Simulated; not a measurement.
# Ge2Lu2Au2, r2SCAN: a self-consistent calculation at fixed positions

Program: an electronic-structure code (development build), plane waves with its own PAW datasets. The cell is strained, with displaced atoms. It was generated, and needn't be a real material.

## Input

Lengths are in Å, energies in eV and positions fractional. Keys for the starting density, mixing and convergence are left out.

```yaml
crystal:
  lattice:
    - [4.386854, -0.000341, -0.002039]
    - [-2.193723, 3.796902, 0.001272]
    - [-0.003314, 0.000474, 7.119424]
  atoms:
    - { symbol: Ge, position: [0.253355, 0.687647, 0.288623] }
    - { symbol: Ge, position: [0.733519, 0.341164, 0.785287] }
    - { symbol: Lu, position: [0.01694, 0.055799, 0.026292] }
    - { symbol: Lu, position: [0.01678, 0.003789, 0.5011] }
    - { symbol: Au, position: [0.346063, 0.710457, 0.733757] }
    - { symbol: Au, position: [0.653001, 0.390538, 0.243758] }
kpoints:
  mp_grid: { grid: [5, 5, 3], shift: [0.0, 0.0, 0.0] }
magnetization:
  spin_polarized: false
scf:
  occupations: { method: fermi_dirac, width: 0.1113 }
  lower_state_search: "off"
hamiltonian:
  pseudopotentials: { kind: paw }
  xc: r2scan
basis:
  ecutwfc: 500
```

## Result

- Free energy: -64423.7064 eV per cell, -10737.2844 eV per atom (its zero depends on the PAW datasets)
- Energy extrapolated to zero smearing: -64423.6815 eV per cell
- Valence electrons: 116
- k-points at the start of the run: 38
- Spin: not polarised

Electrons near each atom are the smooth valence density's integral over a sphere (radii in Å: Ge 1.40, Lu 1.40, Au 1.40). The spheres may overlap, only waves up to 11 Å⁻¹ are summed, and the values aren't ionic charges.

| Atom | Electrons |
|---|---|
| Ge 1 | 13.42 |
| Ge 2 | 13.31 |
| Lu 3 | 22.87 |
| Lu 4 | 22.93 |
| Au 5 | 18.11 |
| Au 6 | 18.16 |

Long-wave Fourier components of the smooth valence density, as the integral over the cell of the density times exp(-iG·r), in electrons:

| h k l | d, Å | Re | Im |
|---|---|---|---|
| 0 0 1 | 7.119 | -1.67 | -3.61 |
| 1 -1 0 | 3.799 | 9.12 | -2.82 |
| 1 0 0 | 3.798 | 21.1 | -4.22 |
| 0 1 0 | 3.797 | 13.1 | -1.48 |
| 0 0 2 | 3.560 | -8.81 | -0.57 |
| 1 -1 -1 | 3.353 | 12.0 | 10.8 |
| 1 0 -1 | 3.352 | -0.64 | 9.92 |
| 1 -1 1 | 3.350 | -10.8 | -6.92 |
| 0 1 1 | 3.350 | -5.52 | -9.18 |
| 1 0 1 | 3.350 | 0.65 | 2.70 |
| 0 1 -1 | 3.350 | 2.09 | -14.0 |
| 1 -1 -2 | 2.599 | 47.9 | 17.3 |
| 1 0 -2 | 2.598 | 43.9 | 0.69 |
| 0 1 2 | 2.597 | 46.2 | -16.7 |

This state isn't known to be the ground state.
